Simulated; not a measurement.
# Pt4Cd2Se6, r2SCAN: a self-consistent calculation at fixed positions

Program: an electronic-structure code (development build), plane waves with its own PAW datasets. The cell is a known structure type with other elements put in, then strained and with its atoms displaced. It was generated, and needn't be a real material.

## Input

Lengths are in Å, energies in eV and positions fractional. Keys for the starting density, mixing and convergence are left out.

```yaml
crystal:
  lattice:
    - [7.450419, -0.006893, -0.003139]
    - [-0.006893, 7.442465, -0.00743]
    - [-0.002263, -0.005355, 5.372023]
  atoms:
    - { symbol: Pt, position: [0.99799, 0.016057, 0.97693] }
    - { symbol: Pt, position: [0.506024, 0.018682, 0.969798] }
    - { symbol: Pt, position: [0.042176, 0.521601, 0.053704] }
    - { symbol: Pt, position: [0.526208, 0.509054, 0.023006] }
    - { symbol: Cd, position: [0.333091, 0.685402, 0.348915] }
    - { symbol: Cd, position: [0.661183, 0.294324, 0.66936] }
    - { symbol: Se, position: [0.814365, 0.191013, 0.25804] }
    - { symbol: Se, position: [0.800296, 0.644746, 0.308169] }
    - { symbol: Se, position: [0.35022, 0.197299, 0.212547] }
    - { symbol: Se, position: [0.192956, 0.811514, 0.775099] }
    - { symbol: Se, position: [0.657519, 0.818422, 0.727483] }
    - { symbol: Se, position: [0.144595, 0.338596, 0.732542] }
kpoints:
  mp_grid: { grid: [3, 3, 4], shift: [0.0, 0.0, 0.0] }
magnetization:
  spin_polarized: false
scf:
  occupations: { method: tetrahedron }
  lower_state_search: "off"
hamiltonian:
  pseudopotentials: { kind: paw }
  xc: r2scan
basis:
  ecutwfc: 500
```

## Result

- Free energy: -99548.5006 eV per cell, -8295.7084 eV per atom (its zero depends on the PAW datasets)
- Valence electrons: 208
- k-points at the start of the run: 19
- Spin: not polarised

Electrons near each atom are the smooth valence density's integral over a sphere (radii in Å: Pt 1.40, Cd 1.40, Se 1.40). The spheres may overlap, only waves up to 11 Å⁻¹ are summed, and the values aren't ionic charges.

| Atom | Electrons |
|---|---|
| Pt 1 | 16.85 |
| Pt 2 | 17.18 |
| Pt 3 | 16.89 |
| Pt 4 | 16.76 |
| Cd 5 | 18.61 |
| Cd 6 | 18.61 |
| Se 7 | 14.94 |
| Se 8 | 14.86 |
| Se 9 | 15.12 |
| Se 10 | 14.97 |
| Se 11 | 15.01 |
| Se 12 | 14.89 |

Long-wave Fourier components of the smooth valence density, as its integral over the cell times exp(-iG·r), in electrons:

| h k l | d, Å | Re | Im |
|---|---|---|---|
| 1 0 0 | 7.450 | -11.4 | 1.48 |
| 0 1 0 | 7.442 | -7.37 | -2.74 |
| 0 0 1 | 5.372 | 37.2 | -0.20 |
| 1 -1 0 | 5.270 | -14.0 | 4.05 |
| 1 1 0 | 5.261 | 8.51 | 1.30 |
| 0 1 -1 | 4.360 | 10.9 | -20.6 |
| 1 0 -1 | 4.359 | 4.89 | -8.74 |
| 1 0 1 | 4.356 | 5.68 | -8.89 |
| 0 1 1 | 4.352 | 10.4 | 8.59 |
| 1 -1 1 | 3.764 | 3.72 | -6.62 |
| 1 1 -1 | 3.762 | -7.28 | 4.59 |
| 1 -1 -1 | 3.761 | 11.8 | -1.75 |
| 1 1 1 | 3.755 | -10.0 | 4.40 |
| 2 0 0 | 3.725 | -4.49 | -15.2 |

This state isn't known to be the ground state.
